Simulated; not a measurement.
# F6Cs2Ni, r2SCAN +U: a self-consistent calculation at fixed positions

Program: an electronic-structure code (development build), plane waves with its own PAW datasets. The cell is a known structure type with other elements put in, at an estimated volume. It was generated, and needn't be a real material.

## Input

Lengths are in Å, energies in eV and positions fractional. Keys for the starting density, mixing and convergence are left out.

```yaml
crystal:
  lattice:
    - [-3.091781, 3.091781, 4.369463]
    - [3.091781, -3.091781, 4.369463]
    - [3.091781, 3.091781, -4.369463]
  atoms:
    - { symbol: F, position: [0.199, 0.199, 0.0] }
    - { symbol: F, position: [0.801, 0.801, 0.0] }
    - { symbol: F, position: [0.197, 0.197, 0.394] }
    - { symbol: F, position: [0.197, 0.803, 0.0] }
    - { symbol: F, position: [0.803, 0.803, 0.606] }
    - { symbol: F, position: [0.803, 0.197, 0.0] }
    - { symbol: Cs, position: [0.75, 0.25, 0.5] }
    - { symbol: Cs, position: [0.25, 0.75, 0.5] }
    - { symbol: Ni, position: [0.0, 0.0, 0.0] }
kpoints:
  mp_grid: { grid: [4, 4, 4], shift: [0.0, 0.0, 0.0] }
magnetization:
  spin_polarized: true
scf:
  occupations: { method: fermi_dirac, width: 0.0117 }
hamiltonian:
  pseudopotentials: { kind: paw }
  xc: r2scan
  hubbard:
    projectors: all-electron-ortho-atomic
    sites: [{ species: Ni, l: d, u_eff: 3.72 }]
    double_counting: amf
basis:
  ecutwfc: 500
```

## Result

- Free energy: -22081.9122 eV per cell, -2453.5458 eV per atom (its zero depends on the PAW datasets)
- Energy extrapolated to zero smearing: -22081.9122 eV per cell
- Valence electrons: 78
- k-points at the start of the run: 36 (the crystal's symmetry wasn't imposed)
- Spin: collinear, with every site's spin moment under 0.01 μB

Electrons near each atom are the smooth valence density's integral over a sphere (radii in Å: F 0.96, Cs 1.40, Ni 1.38). The spheres may overlap, only waves up to 11 Å⁻¹ are summed, and the values aren't ionic charges.

| Atom | Electrons |
|---|---|
| F 1 | 6.76 |
| F 2 | 6.76 |
| F 3 | 6.77 |
| F 4 | 6.77 |
| F 5 | 6.77 |
| F 6 | 6.77 |
| Cs 7 | 6.72 |
| Cs 8 | 6.72 |
| Ni 9 | 20.76 |

Eigenvalues of the Hubbard occupation matrices (spin up; spin down):

- Ni 9 3d: 0.44 0.44 1.00 1.00 1.00; 0.44 0.44 1.00 1.00 1.00

Long-wave Fourier components of the smooth valence density, as the integral over the cell of the density times exp(-iG·r), in electrons:

| h k l | d, Å | Re | Im |
|---|---|---|---|
| 1 0 -1 | 5.048 | 28.3 | 0.00 |
| 0 1 0 | 5.048 | 28.3 | 0.00 |
| 0 1 -1 | 5.048 | 28.3 | 0.00 |
| 1 0 0 | 5.048 | 28.3 | 0.00 |
| 0 0 1 | 4.372 | 20.1 | 0.00 |
| 1 -1 0 | 4.372 | 20.1 | 0.00 |
| 1 1 -1 | 4.370 | 19.9 | 0.00 |
| 1 -1 -1 | 3.092 | 13.3 | 0.00 |
| 1 -1 1 | 3.092 | 13.3 | 0.00 |
| 0 2 -1 | 3.091 | 13.1 | 0.00 |
| 1 1 0 | 3.091 | 13.1 | 0.00 |
| 1 1 -2 | 3.091 | 13.1 | 0.00 |
| 2 0 -1 | 3.091 | 13.1 | 0.00 |
| 2 -1 0 | 2.636 | 10.3 | 0.00 |

This state isn't known to be the ground state.
